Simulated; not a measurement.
# MnCo, PBE: a self-consistent calculation at fixed positions

Program: an electronic-structure code (development build), plane waves with its own PAW datasets. The cell is a known structure type with other elements put in, at an estimated volume, with no exact symmetry. It was generated, and needn't be a real material.

## Input

Lengths are in Å, energies in eV and positions fractional. Keys for the starting density, mixing and convergence are left out.

```yaml
crystal:
  lattice:
    - [2.58658052, -0.0248598, -0.0784002]
    - [-0.07840329, 2.64412671, 0.00509695]
    - [-0.04348622, 0.0828481, 3.56597556]
  atoms:
    - { symbol: Mn, position: [0.004427124, 0.995917204, 0.019833889], spin: 3.02, spin_axis: [0.0, 0.0, 1.0] }
    - { symbol: Co, position: [0.486553011, 0.501264276, 0.492281], spin: 2.01, spin_axis: [0.98027, 0.0, 0.19764] }
kpoints:
  mp_grid: { grid: [7, 7, 5], shift: [0.0, 0.0, 0.5] }
magnetization:
  noncollinear: true
  spin_orbit: false
scf:
  occupations: { method: fermi_dirac }
hamiltonian:
  pseudopotentials: { kind: paw }
  xc: pbe
basis:
  ecutwfc: 420
```

## Result

The moments were held by a constraint that the input above leaves out: spin_locking {"lock_directions": true}.

- Free energy: -9024.6272 eV per cell, -4512.3136 eV per atom (its zero depends on the PAW datasets)
- Energy extrapolated to zero smearing: -9024.5657 eV per cell
- Valence electrons: 32
- k-points at the start of the run: 123
- Spin: spinor wavefunctions
- Total spin moment of the cell: about (0.0, 0.0, 2.1) μB

Electrons near each atom are the smooth valence density's integral over a sphere (radii in Å: Mn 1.40, Co 1.39). The spheres may overlap, only waves up to 11 Å⁻¹ are summed, and the values aren't ionic charges. The spin moments are the program's own, under a smooth weight round each atom that overlaps its neighbours', so an atom can show some of a neighbour's spin and they needn't add up to the total.

| Atom | Electrons | Spin moment (x, y, z), μB |
|---|---|---|
| Mn 1 | 14.68 | 0.00, 0.00, 1.96 |
| Co 2 | 16.88 | 0.00, 0.00, 0.03 |

Long-wave Fourier components of the smooth valence density, as its integral over the cell times exp(-iG·r), in electrons:

| h k l | d, Å | Re | Im |
|---|---|---|---|
| 0 0 1 | 3.563 | -2.27 | -2.09 |
| 0 1 0 | 2.643 | -2.20 | 0.34 |
| 1 0 0 | 2.584 | -2.16 | -1.24 |
| 0 1 1 | 2.147 | 18.0 | -0.38 |
| 1 0 -1 | 2.134 | 17.9 | 1.13 |
| 0 1 -1 | 2.099 | 17.6 | 0.61 |
| 1 0 1 | 2.051 | 17.2 | 0.13 |
| 1 -1 0 | 1.884 | 15.9 | 0.46 |
| 1 1 0 | 1.813 | 15.3 | 0.65 |
| 0 0 2 | 1.782 | 14.9 | -0.79 |
| 1 -1 -1 | 1.699 | -1.98 | 0.08 |
| 1 -1 1 | 1.634 | -1.95 | -2.13 |
| 1 1 -1 | 1.624 | -1.98 | 0.49 |
| 1 1 1 | 1.607 | -1.91 | -1.67 |
